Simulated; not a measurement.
# CaZnC2O6, PBE: a self-consistent calculation at fixed positions

Program: an electronic-structure code (development build), plane waves with its own PAW datasets. The cell is a known structure type with other elements put in, then strained and with its atoms displaced. It was generated, and needn't be a real material.

## Input

Lengths are in Å, energies in eV and positions fractional. Keys for the starting density, mixing and convergence are left out.

```yaml
crystal:
  lattice:
    - [2.345818, 4.235597, 0.04395]
    - [-2.386965, 4.259353, 0.036172]
    - [0.0224, -2.779999, 5.324549]
  atoms:
    - { symbol: Ca, position: [0.022121, 0.947937, 0.97435] }
    - { symbol: Zn, position: [0.485187, 0.480519, 0.448299] }
    - { symbol: C, position: [0.265231, 0.243672, 0.752545] }
    - { symbol: C, position: [0.754788, 0.780293, 0.280736] }
    - { symbol: O, position: [0.521496, 0.94771, 0.737634] }
    - { symbol: O, position: [0.301701, 0.480942, 0.71597] }
    - { symbol: O, position: [0.974202, 0.300396, 0.727086] }
    - { symbol: O, position: [0.5095, 0.049131, 0.285965] }
    - { symbol: O, position: [0.726199, 0.487474, 0.24746] }
    - { symbol: O, position: [0.071021, 0.692727, 0.275553] }
kpoints:
  mp_grid: { grid: [5, 5, 4], shift: [0.5, 0.5, 0.0] }
magnetization:
  spin_polarized: false
scf:
  occupations: { method: fermi_dirac, width: 0.0239 }
  lower_state_search: "off"
hamiltonian:
  pseudopotentials: { kind: paw }
  xc: pbe
basis:
  ecutwfc: 420
```

## Result

- Free energy: -9043.9980 eV per cell, -904.3998 eV per atom (its zero depends on the PAW datasets)
- Energy extrapolated to zero smearing: -9043.9980 eV per cell
- Valence electrons: 66
- k-points at the start of the run: 51
- Spin: not polarised

Electrons near each atom are the smooth valence density's integral over a sphere (radii in Å: Ca 1.40, Zn 1.40, C 1.06, O 0.95). The spheres may overlap, only waves up to 11 Å⁻¹ are summed, and the values aren't ionic charges.

| Atom | Electrons |
|---|---|
| Ca 1 | 8.52 |
| Zn 2 | 12.09 |
| C 3 | 5.77 |
| C 4 | 5.48 |
| O 5 | 5.92 |
| O 6 | 5.90 |
| O 7 | 6.01 |
| O 8 | 6.08 |
| O 9 | 5.80 |
| O 10 | 5.94 |

Long-wave Fourier components of the smooth valence density, as its integral over the cell times exp(-iG·r), in electrons:

| h k l | d, Å | Re | Im |
|---|---|---|---|
| 0 0 1 | 5.351 | -7.04 | -1.85 |
| 1 1 -1 | 4.086 | -4.09 | 1.43 |
| 0 1 0 | 4.026 | -6.34 | 0.02 |
| 1 0 0 | 3.999 | -5.72 | -2.01 |
| 1 1 0 | 3.784 | 2.97 | 4.77 |
| 0 1 -1 | 3.678 | 4.28 | -1.07 |
| 1 0 -1 | 3.645 | 4.52 | -2.46 |
| 0 1 1 | 2.895 | 21.5 | 6.08 |
| 1 0 1 | 2.891 | 22.5 | 3.48 |
| 1 1 -2 | 2.889 | 24.8 | -2.97 |
| 0 0 2 | 2.675 | -15.9 | 6.60 |
| 1 1 1 | 2.585 | 1.87 | -5.04 |
| 0 1 -2 | 2.532 | 3.03 | 1.82 |
| 1 0 -2 | 2.517 | 1.24 | 2.40 |

This state isn't known to be the ground state.
